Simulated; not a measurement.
# TbAg4In8, PBE: a self-consistent calculation at fixed positions

Program: an electronic-structure code (development build), plane waves with its own PAW datasets. The cell is a known structure type with other elements put in, at an estimated volume. It was generated, and needn't be a real material.

## Input

Lengths are in Å, energies in eV and positions fractional. Keys for the starting density, mixing and convergence are left out.

```yaml
crystal:
  lattice:
    - [0.0, 0.0, 5.711872]
    - [4.865056, -4.865056, 2.855936]
    - [4.865056, 4.865056, -2.855936]
  atoms:
    - { symbol: Tb, position: [0.0, 0.0, 0.0] }
    - { symbol: Ag, position: [0.5, 0.0, 0.5] }
    - { symbol: Ag, position: [0.5, 0.5, 0.0] }
    - { symbol: Ag, position: [0.0, 0.0, 0.5] }
    - { symbol: Ag, position: [0.0, 0.5, 0.0] }
    - { symbol: In, position: [0.0, 0.34717, 0.34717] }
    - { symbol: In, position: [0.34717, 0.65283, 0.34717] }
    - { symbol: In, position: [0.0, 0.65283, 0.65283] }
    - { symbol: In, position: [0.65283, 0.34717, 0.65283] }
    - { symbol: In, position: [0.5, 0.78803, 0.78803] }
    - { symbol: In, position: [0.28803, 0.21197, 0.78803] }
    - { symbol: In, position: [0.5, 0.21197, 0.21197] }
    - { symbol: In, position: [0.71197, 0.78803, 0.21197] }
kpoints:
  mp_grid: { grid: [4, 3, 3], shift: [0.5, 0.0, 0.0] }
magnetization:
  spin_polarized: false
scf:
  occupations: { method: gaussian, width: 0.0234 }
  lower_state_search: "off"
hamiltonian:
  pseudopotentials: { kind: paw }
  xc: pbe
basis:
  ecutwfc: 420
```

## Result

- Free energy: -85084.1025 eV per cell, -6544.9310 eV per atom (its zero depends on the PAW datasets)
- Energy extrapolated to zero smearing: -85084.0975 eV per cell
- Valence electrons: 199
- k-points at the start of the run: 12
- Spin: not polarised

Electrons near each atom are the smooth valence density's integral over a sphere (radii in Å: Tb 1.40, Ag 1.40, In 1.40). The spheres may overlap, only waves up to 11 Å⁻¹ are summed, and the values aren't ionic charges.

| Atom | Electrons |
|---|---|
| Tb 1 | 16.83 |
| Ag 2 | 18.20 |
| Ag 3 | 18.20 |
| Ag 4 | 18.20 |
| Ag 5 | 18.20 |
| In 6 | 11.51 |
| In 7 | 11.51 |
| In 8 | 11.51 |
| In 9 | 11.51 |
| In 10 | 11.59 |
| In 11 | 11.59 |
| In 12 | 11.59 |
| In 13 | 11.59 |

Long-wave Fourier components of the smooth valence density, as its integral over the cell times exp(-iG·r), in electrons:

| h k l | d, Å | Re | Im |
|---|---|---|---|
| 0 0 1 | 6.880 | 1.43 | 0.00 |
| 0 1 0 | 6.880 | 1.43 | 0.00 |
| 1 0 0 | 4.926 | -1.39 | 0.00 |
| 1 0 -1 | 4.926 | -1.40 | 0.00 |
| 1 1 0 | 4.926 | -1.40 | 0.00 |
| 1 1 -1 | 4.926 | -1.40 | 0.00 |
| 0 1 1 | 4.865 | -33.2 | 0.00 |
| 0 1 -1 | 4.865 | -33.2 | 0.00 |
| 1 0 1 | 3.461 | 8.30 | 0.00 |
| 1 0 -2 | 3.461 | 8.30 | 0.00 |
| 1 1 1 | 3.461 | 8.31 | 0.00 |
| 1 1 -2 | 3.461 | 8.32 | 0.00 |
| 1 2 0 | 3.461 | 8.30 | 0.00 |
| 1 2 -1 | 3.461 | 8.32 | 0.00 |

This state isn't known to be the ground state.
